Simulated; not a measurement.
# Tl2K2O2, r2SCAN: a self-consistent calculation at fixed positions

Program: an electronic-structure code (development build), plane waves with its own PAW datasets. The cell matches entry 1528008 of the Crystallography Open Database, at 1.002 times its volume per atom.

## Input

Lengths are in Å, energies in eV and positions fractional. Keys for the starting density, mixing and convergence are left out.

```yaml
crystal:
  lattice:
    - [0.0, 3.623539, 0.0]
    - [6.439512, -1.81177, 0.0]
    - [1.786572, 0.0, -6.031366]
  atoms:
    - { symbol: Tl, position: [0.362, 0.724, 0.851] }
    - { symbol: Tl, position: [0.638, 0.276, 0.149] }
    - { symbol: K, position: [0.128, 0.256, 0.654] }
    - { symbol: K, position: [0.872, 0.744, 0.346] }
    - { symbol: O, position: [0.748, 0.496, 0.76] }
    - { symbol: O, position: [0.252, 0.504, 0.24] }
kpoints:
  mp_grid: { grid: [5, 3, 3], shift: [0.0, 0.5, 0.0] }
magnetization:
  spin_polarized: false
scf:
  occupations: { method: fermi_dirac }
  lower_state_search: "off"
hamiltonian:
  pseudopotentials: { kind: paw }
  xc: r2scan
basis:
  ecutwfc: 500
```

## Result

- Free energy: -27140.5504 eV per cell, -4523.4251 eV per atom (its zero depends on the PAW datasets)
- Energy extrapolated to zero smearing: -27140.5503 eV per cell
- Valence electrons: 56
- k-points at the start of the run: 23
- Spin: not polarised

Electrons near each atom are the smooth valence density's integral over a sphere (radii in Å: Tl 1.40, K 1.40, O 0.95). The spheres may overlap, only waves up to 11 Å⁻¹ are summed, and the values aren't ionic charges.

| Atom | Electrons |
|---|---|
| Tl 1 | 11.23 |
| Tl 2 | 11.23 |
| K 3 | 7.89 |
| K 4 | 7.89 |
| O 5 | 5.57 |
| O 6 | 5.57 |

Long-wave Fourier components of the smooth valence density, as its integral over the cell times exp(-iG·r), in electrons:

| h k l | d, Å | Re | Im |
|---|---|---|---|
| 0 1 0 | 6.174 | -15.6 | 0.00 |
| 0 0 1 | 6.031 | 5.05 | 0.00 |
| 0 1 1 | 5.099 | -6.56 | 0.00 |
| 0 1 -1 | 3.808 | 1.60 | 0.00 |
| 1 -1 0 | 3.477 | -2.70 | 0.00 |
| 1 0 0 | 3.477 | -2.70 | 0.00 |
| 0 2 1 | 3.132 | 0.64 | 0.00 |
| 1 0 1 | 3.122 | -4.03 | 0.00 |
| 1 -1 -1 | 3.122 | -4.03 | 0.00 |
| 0 2 0 | 3.087 | -14.6 | 0.00 |
| 0 1 2 | 3.076 | -13.1 | 0.00 |
| 0 0 2 | 3.016 | -17.2 | 0.00 |
| 1 -1 1 | 2.913 | -14.2 | 0.00 |
| 1 0 -1 | 2.913 | -14.2 | 0.00 |

This state isn't known to be the ground state.
